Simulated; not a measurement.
# KHfS2, r2SCAN: a self-consistent calculation at fixed positions

Program: an electronic-structure code (development build), plane waves with its own PAW datasets. The cell is a known structure type with other elements put in, then strained and with its atoms displaced. It was generated, and needn't be a real material.

## Input

Lengths are in Å, energies in eV and positions fractional. Keys for the starting density, mixing and convergence are left out.

```yaml
crystal:
  lattice:
    - [3.890693, -0.013489, 0.071338]
    - [-1.957028, 3.332599, -0.071294]
    - [0.143322, -2.295387, 7.245635]
  atoms:
    - { symbol: K, position: [0.98239, 0.057662, 0.972618] }
    - { symbol: Hf, position: [0.465324, 0.948875, 0.495412] }
    - { symbol: S, position: [0.2506, 0.54003, 0.734511] }
    - { symbol: S, position: [0.742893, 0.505458, 0.301308] }
kpoints:
  mp_grid: { grid: [5, 6, 3], shift: [0.5, 0.0, 0.5] }
magnetization:
  spin_polarized: false
scf:
  occupations: { method: fermi_dirac }
  lower_state_search: "off"
hamiltonian:
  pseudopotentials: { kind: paw }
  xc: r2scan
basis:
  ecutwfc: 500
```

## Result

- Free energy: -19093.1047 eV per cell, -4773.2762 eV per atom (its zero depends on the PAW datasets)
- Energy extrapolated to zero smearing: -19093.0714 eV per cell
- Valence electrons: 47
- k-points at the start of the run: 46
- Spin: not polarised

Electrons near each atom are the smooth valence density's integral over a sphere (radii in Å: K 1.40, Hf 1.40, S 1.32). The spheres may overlap, only waves up to 11 Å⁻¹ are summed, and the values aren't ionic charges.

| Atom | Electrons |
|---|---|
| K 1 | 7.95 |
| Hf 2 | 23.74 |
| S 3 | 5.42 |
| S 4 | 5.44 |

Long-wave Fourier components of the smooth valence density, as its integral over the cell times exp(-iG·r), in electrons:

| h k l | d, Å | Re | Im |
|---|---|---|---|
| 0 0 1 | 7.217 | -18.2 | 0.94 |
| 0 0 2 | 3.608 | 18.4 | 4.52 |
| 1 0 0 | 3.319 | -12.6 | -3.41 |
| 1 -1 0 | 3.305 | -13.9 | 4.35 |
| 0 1 -1 | 3.297 | -10.9 | -8.14 |
| 1 -1 1 | 3.254 | 16.7 | 1.60 |
| 1 0 -1 | 3.179 | 17.3 | 2.30 |
| 0 1 0 | 3.160 | 16.2 | 4.65 |
| 1 0 1 | 2.874 | 25.8 | 5.01 |
| 0 1 -2 | 2.861 | 24.1 | 1.60 |
| 1 -1 -1 | 2.805 | 25.4 | 0.49 |
| 1 -1 2 | 2.715 | -10.9 | 3.96 |
| 1 0 -2 | 2.622 | -9.55 | -3.11 |
| 0 1 1 | 2.611 | -10.0 | -6.39 |

This state isn't known to be the ground state.
